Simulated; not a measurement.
# WCo2S4, PBE: a self-consistent calculation at fixed positions

Program: an electronic-structure code (development build), plane waves with its own PAW datasets. The cell is a known structure type with other elements put in, at an estimated volume. It was generated, and needn't be a real material.

## Input

Lengths are in Å, energies in eV and positions fractional. Keys for the starting density, mixing and convergence are left out.

```yaml
crystal:
  lattice:
    - [0.0, 5.38792958, 0.0]
    - [5.38792958, 0.0, 0.0]
    - [2.69396529, 2.69396529, -4.98224323]
  atoms:
    - { symbol: W, position: [0.0, 0.0, 0.0] }
    - { symbol: Co, position: [0.0, 0.5, 0.0] }
    - { symbol: Co, position: [0.5, 0.0, 0.0] }
    - { symbol: S, position: [0.357, 0.357, 0.7622] }
    - { symbol: S, position: [0.643, 0.1192, 0.2378] }
    - { symbol: S, position: [0.8808, 0.8808, 0.7622] }
    - { symbol: S, position: [0.1192, 0.643, 0.2378] }
kpoints:
  mp_grid: { grid: [4, 4, 4], shift: [0.0, 0.0, 0.5] }
magnetization:
  spin_polarized: false
scf:
  occupations: { method: fermi_dirac }
  lower_state_search: "off"
hamiltonian:
  pseudopotentials: { kind: paw }
  xc: pbe
basis:
  ecutwfc: 420
```

## Result

- Free energy: -24247.7788 eV per cell, -3463.9684 eV per atom (its zero depends on the PAW datasets)
- Energy extrapolated to zero smearing: -24247.6546 eV per cell
- Valence electrons: 72
- k-points at the start of the run: 11
- Spin: not polarised

Electrons near each atom are the smooth valence density's integral over a sphere (radii in Å: W 1.40, Co 1.39, S 1.32). The spheres may overlap, only waves up to 11 Å⁻¹ are summed, and the values aren't ionic charges.

| Atom | Electrons |
|---|---|
| W 1 | 13.33 |
| Co 2 | 17.03 |
| Co 3 | 17.03 |
| S 4 | 5.61 |
| S 5 | 5.61 |
| S 6 | 5.61 |
| S 7 | 5.61 |

Long-wave Fourier components of the smooth valence density, as its integral over the cell times exp(-iG·r), in electrons:

| h k l | d, Å | Re | Im |
|---|---|---|---|
| 0 0 1 | 4.982 | 42.2 | 0.00 |
| 0 1 0 | 4.739 | 11.5 | 0.00 |
| 0 1 1 | 4.739 | 11.5 | 0.00 |
| 1 0 0 | 4.739 | 11.5 | 0.00 |
| 1 0 1 | 4.739 | 11.5 | 0.00 |
| 1 -1 0 | 3.810 | -18.6 | 0.00 |
| 1 1 1 | 3.810 | -18.6 | 0.00 |
| 1 -1 1 | 3.026 | -17.9 | 10.4 |
| 1 -1 -1 | 3.026 | -17.9 | -10.4 |
| 1 1 0 | 3.026 | -17.9 | 10.4 |
| 1 1 2 | 3.026 | -17.9 | -10.4 |
| 0 1 2 | 2.827 | 6.41 | 0.00 |
| 0 1 -1 | 2.827 | 6.41 | 0.00 |
| 1 0 2 | 2.827 | 6.41 | 0.00 |

This state isn't known to be the ground state.
